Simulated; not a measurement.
# HfF5PRb2, a composed functional: a self-consistent calculation at fixed positions

Program: an electronic-structure code (development build), plane waves with its own PAW datasets. The cell is a crystal's, with a point defect. It was generated, and needn't be a real material.

## Input

Lengths are in Å, energies in eV and positions fractional. Keys for the starting density, mixing and convergence are left out.

```yaml
crystal:
  lattice:
    - [6.200541, 0.062963, -0.080596]
    - [-3.045743, 5.405798, 0.016294]
    - [-0.063266, -0.021758, 4.772813]
  atoms:
    - { symbol: Hf, position: [0.999945, 0.009466, 0.023651] }
    - { symbol: F, position: [0.185414, 0.834976, 0.19731] }
    - { symbol: F, position: [0.177706, 0.349597, 0.230503] }
    - { symbol: F, position: [0.636131, 0.828647, 0.222542] }
    - { symbol: F, position: [0.827672, 0.162958, 0.793437] }
    - { symbol: P, position: [0.339984, 0.176253, 0.803664] }
    - { symbol: F, position: [0.821763, 0.662834, 0.777101] }
    - { symbol: Rb, position: [0.320714, 0.657762, 0.689159] }
    - { symbol: Rb, position: [0.656601, 0.343843, 0.320601] }
kpoints:
  mp_grid: { grid: [4, 4, 4], shift: [0.0, 0.5, 0.0] }
magnetization:
  spin_polarized: false
scf:
  occupations: { method: fermi_dirac, width: 0.0508 }
  lower_state_search: "off"
hamiltonian:
  pseudopotentials: { kind: paw }
  xc: { exchange: r2scan, correlation: pbe }
total_charge: 1
basis:
  ecutwfc: 500
```

## Result

- Free energy: -27105.9996 eV per cell, -3011.7777 eV per atom (its zero depends on the PAW datasets)
- Energy extrapolated to zero smearing: -27105.9617 eV per cell
- Valence electrons: 83
- k-points at the start of the run: 32
- Spin: not polarised

Electrons near each atom are the smooth valence density's integral over a sphere (radii in Å: Hf 1.40, F 0.96, P 1.39, Rb 1.40). The spheres may overlap, only waves up to 11 Å⁻¹ are summed, and the values aren't ionic charges.

| Atom | Electrons |
|---|---|
| Hf 1 | 24.21 |
| F 2 | 6.68 |
| F 3 | 6.70 |
| F 4 | 6.69 |
| F 5 | 6.72 |
| P 6 | 4.34 |
| F 7 | 6.68 |
| Rb 8 | 7.45 |
| Rb 9 | 7.48 |

Long-wave Fourier components of the smooth valence density, as its integral over the cell times exp(-iG·r), in electrons:

| h k l | d, Å | Re | Im |
|---|---|---|---|
| 0 1 0 | 5.436 | 18.8 | 1.80 |
| 1 0 0 | 5.431 | 20.7 | 1.49 |
| 1 -1 0 | 5.339 | 19.5 | 4.73 |
| 0 0 1 | 4.771 | 24.0 | -6.21 |
| 1 0 -1 | 3.634 | 28.8 | -1.23 |
| 0 1 -1 | 3.601 | 23.7 | 3.90 |
| 1 -1 -1 | 3.590 | 20.4 | 5.10 |
| 0 1 1 | 3.571 | 21.9 | -4.27 |
| 1 0 1 | 3.537 | 15.5 | 0.88 |
| 1 -1 1 | 3.526 | 20.4 | -2.20 |
| 1 1 0 | 3.156 | 19.3 | -1.65 |
| 1 -2 0 | 3.102 | 11.4 | 3.42 |
| 2 -1 0 | 3.099 | 19.3 | 1.75 |
| 0 2 0 | 2.718 | 0.63 | 1.48 |

This state isn't known to be the ground state.
